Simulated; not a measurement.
# Cu2W2O8, PBE +U: a self-consistent calculation at fixed positions

Program: an electronic-structure code (development build), plane waves with its own PAW datasets. The cell is a slab in vacuum. It was generated, and needn't be a real material.

## Input

Lengths are in Å, energies in eV and positions fractional. Keys for the starting density, mixing and convergence are left out.

```yaml
crystal:
  lattice:
    - [5.043161, 0.0, 0.0]
    - [-0.218582, -7.142842, 0.0]
    - [0.0, 0.0, 16.325988]
  atoms:
    - { symbol: Cu, position: [0.233748, 0.863306, 0.118863], spin: 1.0 }
    - { symbol: Cu, position: [0.699488, 0.66972, 0.194313], spin: 1.0 }
    - { symbol: W, position: [0.223232, 0.343986, 0.107953], spin: 1.0 }
    - { symbol: W, position: [0.705581, 0.17876, 0.207247], spin: 1.0 }
    - { symbol: O, position: [0.403697, 0.606097, 0.136819] }
    - { symbol: O, position: [0.578924, 0.943843, 0.185213] }
    - { symbol: O, position: [0.403326, 0.295648, 0.23984] }
    - { symbol: O, position: [0.555989, 0.225793, 0.084068] }
    - { symbol: O, position: [0.066054, 0.375462, 0.011711] }
    - { symbol: O, position: [0.924956, 0.751156, 0.062654] }
    - { symbol: O, position: [0.058278, 0.102923, 0.140561] }
    - { symbol: O, position: [0.903894, 0.426385, 0.184324] }
kpoints:
  mp_grid: { grid: [4, 3, 1], shift: [0.0, 0.0, 0.0] }
magnetization:
  spin_polarized: true
scf:
  occupations: { method: fermi_dirac, width: 0.055 }
  lower_state_search: "off"
hamiltonian:
  pseudopotentials: { kind: paw }
  xc: pbe
  hubbard:
    projectors: all-electron-ortho-atomic
    sites: [{ species: Cu, l: d, u: 3.99, j: 0.65 }]
basis:
  ecutwfc: 420
```

## Result

- Free energy: -38550.2314 eV per cell, -3212.5193 eV per atom (its zero depends on the PAW datasets)
- Energy extrapolated to zero smearing: -38550.2268 eV per cell
- Valence electrons: 114
- k-points at the start of the run: 7
- Spin: collinear
- Total spin moment of the cell: about 2.0 μB

Electrons near each atom are the smooth valence density's integral over a sphere (radii in Å: Cu 1.40, W 1.40, O 0.95). The spheres may overlap, only waves up to 11 Å⁻¹ are summed, and the values aren't ionic charges. The spin moments are the program's own, from other spheres that don't overlap.

| Atom | Electrons | Spin moment, μB |
|---|---|---|
| Cu 1 | 18.57 | 0.50 |
| Cu 2 | 18.75 | 0.07 |
| W 3 | 12.98 | 0.00 |
| W 4 | 12.92 | -0.01 |
| O 5 | 5.63 | 0.12 |
| O 6 | 5.72 | 0.02 |
| O 7 | 5.65 | 0.01 |
| O 8 | 5.58 | 0.00 |
| O 9 | 5.59 | 0.02 |
| O 10 | 5.27 | 1.03 |
| O 11 | 5.71 | 0.05 |
| O 12 | 5.65 | 0.02 |

Long-wave Fourier components of the smooth valence density, as its integral over the cell times exp(-iG·r), in electrons:

| h k l | d, Å | Re | Im |
|---|---|---|---|
| 0 0 1 | 16.326 | 63.9 | -83.5 |
| 0 0 2 | 8.163 | -23.4 | -78.9 |
| 0 1 0 | 7.143 | -3.14 | -1.46 |
| 0 1 1 | 6.544 | -0.91 | 1.38 |
| 0 1 -1 | 6.544 | -2.09 | 0.07 |
| 0 0 3 | 5.442 | -52.1 | -15.2 |
| 0 1 2 | 5.375 | 6.14 | -3.45 |
| 0 1 -2 | 5.375 | -6.70 | 1.56 |
| 1 0 0 | 5.041 | -4.25 | -1.38 |
| 1 0 1 | 4.816 | 11.6 | -1.26 |
| 1 0 -1 | 4.816 | -1.68 | -21.4 |
| 0 1 3 | 4.329 | 1.41 | -16.1 |
| 0 1 -3 | 4.329 | -9.67 | -4.47 |
| 1 0 2 | 4.289 | 7.78 | -20.4 |

This state isn't known to be the ground state.
